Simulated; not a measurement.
# Sb2Ho10Ni4, a composed functional: a self-consistent calculation at fixed positions

Program: an electronic-structure code (development build), plane waves with its own PAW datasets. The cell is a slab in vacuum. It was generated, and needn't be a real material.

## Input

Lengths are in Å, energies in eV and positions fractional. Keys for the starting density, mixing and convergence are left out.

```yaml
crystal:
  lattice:
    - [7.459695, 0.0, 0.0]
    - [3.393419, 7.608952, 0.0]
    - [0.0, 0.0, 16.422966]
  atoms:
    - { symbol: Sb, position: [0.241504, 0.521078, 0.006786] }
    - { symbol: Sb, position: [0.60025, 0.742242, 0.196742] }
    - { symbol: Ho, position: [0.158814, 0.006358, 0.219231] }
    - { symbol: Ho, position: [0.483365, 0.744181, 0.029016] }
    - { symbol: Ho, position: [0.936072, 0.829754, 0.094426] }
    - { symbol: Ho, position: [0.594567, 0.101919, 0.298279] }
    - { symbol: Ho, position: [0.398427, 0.495153, 0.176898] }
    - { symbol: Ho, position: [0.436619, 0.75415, 0.380861] }
    - { symbol: Ho, position: [0.963593, 0.658324, 0.304965] }
    - { symbol: Ho, position: [0.919089, 0.398634, 0.116959] }
    - { symbol: Ni, position: [0.180049, 0.318207, 0.2486] }
    - { symbol: Ni, position: [0.067055, 0.060421, 0.058726] }
    - { symbol: Ni, position: [0.374682, 0.453846, 0.350096] }
    - { symbol: Ni, position: [0.749693, 0.195489, 0.152867] }
    - { symbol: Ho, position: [0.79022, 0.381305, 0.302539] }
    - { symbol: Ho, position: [0.432905, 0.137452, 0.116103] }
kpoints:
  mp_grid: { grid: [3, 3, 1], shift: [0.0, 0.0, 0.0] }
magnetization:
  spin_polarized: false
scf:
  occupations: { method: fermi_dirac }
  lower_state_search: "off"
hamiltonian:
  pseudopotentials: { kind: paw }
  xc: { exchange: { rpw86: 0.89, rpbe: 0.11 }, correlation: lyp }
basis:
  ecutwfc: 420
```

## Result

- Free energy: -150196.4669 eV per cell, -9387.2792 eV per atom (its zero depends on the PAW datasets)
- Energy extrapolated to zero smearing: -150193.8049 eV per cell
- Valence electrons: 312
- k-points at the start of the run: 5
- Spin: not polarised

Electrons near each atom are the smooth valence density's integral over a sphere (radii in Å: Sb 1.40, Ho 1.40, Ni 1.38). The spheres may overlap, only waves up to 11 Å⁻¹ are summed, and the values aren't ionic charges.

| Atom | Electrons |
|---|---|
| Sb 1 | 13.19 |
| Sb 2 | 13.44 |
| Ho 3 | 19.07 |
| Ho 4 | 18.98 |
| Ho 5 | 19.04 |
| Ho 6 | 18.98 |
| Ho 7 | 19.09 |
| Ho 8 | 18.93 |
| Ho 9 | 19.00 |
| Ho 10 | 19.08 |
| Ni 11 | 17.65 |
| Ni 12 | 17.53 |
| Ni 13 | 17.44 |
| Ni 14 | 17.71 |
| Ho 15 | 19.07 |
| Ho 16 | 19.09 |

Long-wave Fourier components of the smooth valence density, as its integral over the cell times exp(-iG·r), in electrons:

| h k l | d, Å | Re | Im |
|---|---|---|---|
| 0 0 1 | 16.423 | 82.2 | -222 |
| 0 0 2 | 8.211 | -58.3 | -53.3 |
| 0 1 0 | 7.609 | -19.4 | -8.53 |
| 0 1 1 | 6.904 | -5.78 | 9.52 |
| 0 1 -1 | 6.904 | 40.2 | -19.6 |
| 1 0 0 | 6.813 | -16.2 | -17.5 |
| 1 1 0 | 6.579 | 12.7 | -6.00 |
| 1 0 1 | 6.293 | 17.5 | 1.18 |
| 1 0 -1 | 6.293 | 20.3 | -18.0 |
| 1 1 1 | 6.107 | 6.13 | -8.24 |
| 1 1 -1 | 6.107 | 7.28 | -4.07 |
| 0 1 2 | 5.581 | -12.2 | 5.88 |
| 0 1 -2 | 5.581 | 36.4 | 70.6 |
| 0 0 3 | 5.474 | 27.1 | -23.7 |

This state isn't known to be the ground state.
